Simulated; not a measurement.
# O8Y2Nb2, PBE: a self-consistent calculation at fixed positions

Program: an electronic-structure code (development build), plane waves with its own PAW datasets. The cell matches entry 1530910 of the Crystallography Open Database, at 1.000 times its volume per atom.

## Input

Lengths are in Å, energies in eV and positions fractional. Keys for the starting density, mixing and convergence are left out.

```yaml
crystal:
  lattice:
    - [3.518294, 5.47218, 0.0]
    - [3.518294, -5.47218, 0.0]
    - [3.684734, 0.0, -3.806337]
  atoms:
    - { symbol: O, position: [0.286, 0.2024, 0.6626] }
    - { symbol: O, position: [0.7976, 0.714, 0.8374] }
    - { symbol: O, position: [0.714, 0.7976, 0.3374] }
    - { symbol: O, position: [0.2024, 0.286, 0.1626] }
    - { symbol: "Y", position: [0.6212, 0.3788, 0.75] }
    - { symbol: "Y", position: [0.3788, 0.6212, 0.25] }
    - { symbol: Nb, position: [0.1445, 0.8555, 0.75] }
    - { symbol: Nb, position: [0.8555, 0.1445, 0.25] }
    - { symbol: O, position: [0.5738, 0.01, 0.7032] }
    - { symbol: O, position: [0.99, 0.4262, 0.7968] }
    - { symbol: O, position: [0.4262, 0.99, 0.2968] }
    - { symbol: O, position: [0.01, 0.5738, 0.2032] }
kpoints:
  mp_grid: { grid: [4, 4, 5], shift: [0.0, 0.0, 0.5] }
magnetization:
  spin_polarized: false
scf:
  occupations: { method: fermi_dirac }
  lower_state_search: "off"
hamiltonian:
  pseudopotentials: { kind: paw }
  xc: pbe
basis:
  ecutwfc: 420
```

## Result

- Free energy: -21359.5440 eV per cell, -1779.9620 eV per atom (its zero depends on the PAW datasets)
- Energy extrapolated to zero smearing: -21359.5440 eV per cell
- Valence electrons: 96
- k-points at the start of the run: 27
- Spin: not polarised

Electrons near each atom are the smooth valence density's integral over a sphere (radii in Å: O 0.95, Y 1.40, Nb 1.40). The spheres may overlap, only waves up to 11 Å⁻¹ are summed, and the values aren't ionic charges.

| Atom | Electrons |
|---|---|
| O 1 | 5.81 |
| O 2 | 5.81 |
| O 3 | 5.81 |
| O 4 | 5.81 |
| Y 5 | 8.92 |
| Y 6 | 8.92 |
| Nb 7 | 12.45 |
| Nb 8 | 12.45 |
| O 9 | 5.78 |
| O 10 | 5.78 |
| O 11 | 5.78 |
| O 12 | 5.78 |

Long-wave Fourier components of the smooth valence density, as its integral over the cell times exp(-iG·r), in electrons:

| h k l | d, Å | Re | Im |
|---|---|---|---|
| 1 -1 0 | 5.472 | -5.37 | 0.00 |
| 0 1 1 | 4.756 | -8.11 | 0.00 |
| 1 0 1 | 4.756 | 8.11 | 0.00 |
| 0 1 0 | 4.590 | 2.41 | 0.00 |
| 1 0 0 | 4.590 | 2.41 | 0.00 |
| 1 -1 1 | 3.125 | 25.4 | 0.00 |
| 1 -1 -1 | 3.125 | -25.4 | 0.00 |
| 1 -2 -1 | 3.002 | -4.19 | 0.00 |
| 2 -1 1 | 3.002 | 4.19 | 0.00 |
| 1 -2 0 | 2.958 | -7.33 | 0.00 |
| 2 -1 0 | 2.958 | -7.33 | 0.00 |
| 0 2 1 | 2.957 | -22.6 | 0.00 |
| 2 0 1 | 2.957 | 22.6 | 0.00 |
| 2 -2 0 | 2.736 | 0.21 | 0.00 |

This state isn't known to be the ground state.
